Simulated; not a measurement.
# ClHGeGa, a composed functional: a self-consistent calculation at fixed positions

Program: an electronic-structure code (development build), plane waves with its own PAW datasets. The cell is a known structure type with other elements put in, at an estimated volume. It was generated, and needn't be a real material.

## Input

Lengths are in Å, energies in eV and positions fractional. Keys for the starting density, mixing and convergence are left out.

```yaml
crystal:
  lattice:
    - [4.128797, 0.0, 0.0]
    - [-2.064399, 3.575645, 0.0]
    - [0.0, 0.0, 5.0587]
  atoms:
    - { symbol: Cl, position: [0.0, 0.0, 0.0] }
    - { symbol: H, position: [0.6667, 0.3333, 0.8759] }
    - { symbol: Ge, position: [0.3333, 0.6667, 0.4555] }
    - { symbol: Ga, position: [0.6667, 0.3333, 0.5423] }
kpoints:
  mp_grid: { grid: [3, 3, 2], shift: [0, 0, 0] }
magnetization:
  spin_polarized: false
scf:
  occupations: { method: gaussian, width: 0.0867 }
hamiltonian:
  pseudopotentials: { kind: paw }
  xc: { preset: r2scan0, exx: 0.082 }
basis:
  ecutwfc: 500
```

## Result

The hybrid ran on the mesh above. Its free energy and density were then corrected to a 5×5×4 mesh, by adding the change that an r2SCAN run showed between the two meshes.

- Free energy: -9190.3493 eV per cell, -2297.5873 eV per atom (its zero depends on the PAW datasets)
- Valence electrons: 35
- k-points at the start of the run: 8
- Spin: not polarised

Electrons near each atom are the smooth valence density's integral over a sphere (radii in Å: Cl 1.28, H 0.66, Ge 1.40, Ga 1.40). The spheres may overlap, only waves up to 11 Å⁻¹ are summed, and the values aren't ionic charges.

| Atom | Electrons |
|---|---|
| Cl 1 | 6.09 |
| H 2 | 0.57 |
| Ge 3 | 12.79 |
| Ga 4 | 12.26 |

Long-wave Fourier components of the smooth valence density, as its integral over the cell times exp(-iG·r), in electrons:

| h k l | d, Å | Re | Im |
|---|---|---|---|
| 0 0 1 | 5.059 | -16.1 | 0.26 |
| 0 1 0 | 3.576 | -6.16 | -0.20 |
| 1 0 0 | 3.576 | -6.16 | 0.20 |
| 1 -1 0 | 3.576 | -6.18 | -0.19 |
| 0 1 1 | 2.920 | 16.7 | -0.93 |
| 0 1 -1 | 2.920 | 7.31 | -0.65 |
| 1 0 1 | 2.920 | 7.31 | 0.65 |
| 1 0 -1 | 2.920 | 16.7 | 0.93 |
| 1 -1 1 | 2.920 | 16.7 | -0.93 |
| 1 -1 -1 | 2.920 | 7.34 | -0.65 |
| 0 0 2 | 2.529 | 17.3 | 1.12 |
| 0 1 2 | 2.065 | -11.1 | -0.04 |
| 0 1 -2 | 2.065 | 1.40 | 0.81 |
| 1 0 2 | 2.065 | 1.40 | -0.81 |

This state isn't known to be the ground state.
